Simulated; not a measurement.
# GaSiS3, PBE: a self-consistent calculation at fixed positions

Program: an electronic-structure code (development build), plane waves with its own PAW datasets. The cell is a known structure type with other elements put in, then strained and with its atoms displaced. It was generated, and needn't be a real material.

## Input

Lengths are in Å, energies in eV and positions fractional. Keys for the starting density, mixing and convergence are left out.

```yaml
crystal:
  lattice:
    - [3.244316, 5.376149, 0.066315]
    - [-2.974363, 5.220292, 0.117308]
    - [-0.05142, 0.106903, 6.16786]
  atoms:
    - { symbol: Ga, position: [0.344207, 0.348149, 0.48139] }
    - { symbol: Si, position: [0.0205, 0.956551, 0.374496] }
    - { symbol: S, position: [0.008109, 0.666556, 0.205149] }
    - { symbol: S, position: [0.348045, 0.005404, 0.232918] }
    - { symbol: S, position: [0.668928, 0.343037, 0.236042] }
kpoints:
  mp_grid: { grid: [4, 4, 3], shift: [0.5, 0.0, 0.0] }
magnetization:
  spin_polarized: false
scf:
  occupations: { method: fermi_dirac }
  lower_state_search: "off"
hamiltonian:
  pseudopotentials: { kind: paw }
  xc: pbe
basis:
  ecutwfc: 420
```

## Result

- Free energy: -7123.5627 eV per cell, -1424.7125 eV per atom (its zero depends on the PAW datasets)
- Energy extrapolated to zero smearing: -7123.4645 eV per cell
- Valence electrons: 35
- k-points at the start of the run: 24
- Spin: not polarised

Electrons near each atom are the smooth valence density's integral over a sphere (radii in Å: Ga 1.40, Si 1.40, S 1.32). The spheres may overlap, only waves up to 11 Å⁻¹ are summed, and the values aren't ionic charges.

| Atom | Electrons |
|---|---|
| Ga 1 | 11.65 |
| Si 2 | 3.26 |
| S 3 | 5.23 |
| S 4 | 5.07 |
| S 5 | 5.06 |

Long-wave Fourier components of the smooth valence density, as its integral over the cell times exp(-iG·r), in electrons:

| h k l | d, Å | Re | Im |
|---|---|---|---|
| 0 0 1 | 6.164 | -11.1 | -18.1 |
| 1 0 0 | 5.480 | -4.10 | -9.63 |
| 1 1 0 | 5.291 | -1.82 | 10.8 |
| 0 1 0 | 5.242 | -4.36 | -8.41 |
| 1 0 1 | 4.101 | 4.04 | 8.26 |
| 1 0 -1 | 4.091 | 6.28 | 8.83 |
| 1 1 1 | 4.087 | 3.34 | -9.83 |
| 0 1 1 | 4.059 | 3.72 | 8.15 |
| 1 1 -1 | 3.946 | 0.78 | -8.37 |
| 0 1 -1 | 3.931 | 5.18 | 8.91 |
| 2 1 0 | 3.137 | 6.97 | 5.60 |
| 1 -1 0 | 3.106 | 5.96 | -7.20 |
| 0 0 2 | 3.082 | 1.19 | 0.96 |
| 1 2 0 | 3.002 | 5.02 | -8.11 |

This state isn't known to be the ground state.
